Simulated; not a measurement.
# F6CdPd, PBE: a self-consistent calculation at fixed positions

Program: an electronic-structure code (development build), plane waves with its own PAW datasets. The cell is strained, with displaced atoms. It was generated, and needn't be a real material.

## Input

Lengths are in Å, energies in eV and positions fractional. Keys for the starting density, mixing and convergence are left out.

```yaml
crystal:
  lattice:
    - [5.093462, -0.021071, -0.026384]
    - [-2.564979, 4.327946, 0.040368]
    - [-2.577726, 1.479302, 4.7802]
  atoms:
    - { symbol: F, position: [0.246065, 0.066997, 0.767131] }
    - { symbol: F, position: [0.893274, 0.387378, 0.758638] }
    - { symbol: F, position: [0.596917, 0.717624, 0.758847] }
    - { symbol: F, position: [0.741402, 0.907835, 0.250815] }
    - { symbol: F, position: [0.063434, 0.588451, 0.253277] }
    - { symbol: F, position: [0.419184, 0.261645, 0.256732] }
    - { symbol: Cd, position: [0.512892, 0.507666, 0.499019] }
    - { symbol: Pd, position: [0.02942, 0.999405, 0.013741] }
kpoints:
  mp_grid: { grid: [4, 5, 4], shift: [0.0, 0.5, 0.0] }
magnetization:
  spin_polarized: false
scf:
  occupations: { method: fermi_dirac, width: 0.0269 }
  lower_state_search: "off"
hamiltonian:
  pseudopotentials: { kind: paw }
  xc: pbe
basis:
  ecutwfc: 420
```

## Result

- Free energy: -20071.9099 eV per cell, -2508.9887 eV per atom (its zero depends on the PAW datasets)
- Energy extrapolated to zero smearing: -20071.9099 eV per cell
- Valence electrons: 80
- k-points at the start of the run: 42
- Spin: not polarised

Electrons near each atom are the smooth valence density's integral over a sphere (radii in Å: F 0.96, Cd 1.40, Pd 1.40). The spheres may overlap, only waves up to 11 Å⁻¹ are summed, and the values aren't ionic charges.

| Atom | Electrons |
|---|---|
| F 1 | 6.66 |
| F 2 | 6.69 |
| F 3 | 6.67 |
| F 4 | 6.68 |
| F 5 | 6.68 |
| F 6 | 6.68 |
| Cd 7 | 19.29 |
| Pd 8 | 17.31 |

Long-wave Fourier components of the smooth valence density, as its integral over the cell times exp(-iG·r), in electrons:

| h k l | d, Å | Re | Im |
|---|---|---|---|
| 0 0 1 | 4.758 | -1.12 | -1.37 |
| 1 -1 -1 | 4.225 | -2.26 | -1.49 |
| 1 0 0 | 4.176 | -2.36 | 0.77 |
| 0 1 0 | 4.118 | -2.89 | 0.82 |
| 1 0 -1 | 3.732 | 28.4 | -2.66 |
| 1 -1 0 | 3.722 | 29.0 | -4.72 |
| 0 1 1 | 3.714 | 29.2 | -1.53 |
| 1 -1 -2 | 2.793 | 21.4 | 0.33 |
| 1 0 1 | 2.761 | 22.5 | -3.91 |
| 0 1 -1 | 2.734 | 22.5 | 0.12 |
| 2 -1 -1 | 2.547 | 9.15 | -5.14 |
| 1 -2 -1 | 2.515 | 3.13 | 0.18 |
| 1 1 0 | 2.497 | 8.80 | -4.65 |
| 0 1 2 | 2.395 | -0.97 | -0.93 |

This state isn't known to be the ground state.
